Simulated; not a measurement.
# PdTi, LDA with spin-orbit coupling: a self-consistent calculation at fixed positions

Program: an electronic-structure code (development build), plane waves with its own PAW datasets. The cell is a known structure type with other elements put in, then strained and with its atoms displaced. It was generated, and needn't be a real material.

## Input

Lengths are in Å, energies in eV and positions fractional. Keys for the starting density, mixing and convergence are left out.

```yaml
crystal:
  lattice:
    - [2.970818, 0.054179, -0.039758]
    - [0.054179, 2.883905, 0.089268]
    - [-0.044575, 0.100083, 3.205528]
  atoms:
    - { symbol: Pd, position: [0.021154, 0.951788, 0.038432], spin: 1, spin_axis: [-0.0139, 0.0312, 0.99942] }
    - { symbol: Ti, position: [0.478096, 0.5498, 0.517135], spin: 1, spin_axis: [-0.0139, 0.0312, 0.99942] }
kpoints:
  mp_grid: { grid: [6, 6, 6], shift: [0.5, 0.0, 0.5] }
magnetization:
  noncollinear: true
  spin_orbit: true
scf:
  occupations: { method: fermi_dirac, width: 0.039 }
hamiltonian:
  pseudopotentials: { kind: paw_fr }
  xc: lda
basis:
  ecutwfc: 420
```

## Result

- Free energy: -9297.4439 eV per cell, -4648.7220 eV per atom (its zero depends on the PAW datasets)
- Energy extrapolated to zero smearing: -9297.4366 eV per cell
- Valence electrons: 30
- k-points at the start of the run: 216
- Spin: spinor wavefunctions, with every site's spin moment under 0.01 μB

Electrons near each atom are the smooth valence density's integral over a sphere (radii in Å: Pd 1.40, Ti 1.40). The spheres may overlap, only waves up to 11 Å⁻¹ are summed, and the values aren't ionic charges.

| Atom | Electrons |
|---|---|
| Pd 1 | 17.80 |
| Ti 2 | 11.46 |

Long-wave Fourier components of the smooth valence density, as its integral over the cell times exp(-iG·r), in electrons:

| h k l | d, Å | Re | Im |
|---|---|---|---|
| 0 0 1 | 3.200 | 4.19 | -2.10 |
| 1 0 0 | 2.968 | 4.25 | -2.55 |
| 0 1 0 | 2.878 | 4.01 | 5.58 |
| 0 1 1 | 2.210 | 13.4 | -1.69 |
| 1 0 -1 | 2.208 | 13.7 | 2.23 |
| 1 0 1 | 2.145 | 12.8 | -2.82 |
| 1 1 0 | 2.107 | 12.9 | 0.45 |
| 0 1 -1 | 2.076 | 11.5 | 2.99 |
| 1 -1 0 | 2.028 | 11.2 | -1.05 |
| 1 1 1 | 1.781 | 2.06 | 0.69 |
| 1 -1 -1 | 1.765 | 2.37 | -3.28 |
| 1 1 -1 | 1.740 | 1.32 | 2.57 |
| 1 -1 1 | 1.665 | 0.64 | -4.52 |
| 0 0 2 | 1.600 | 7.63 | -3.00 |

This state isn't known to be the ground state.
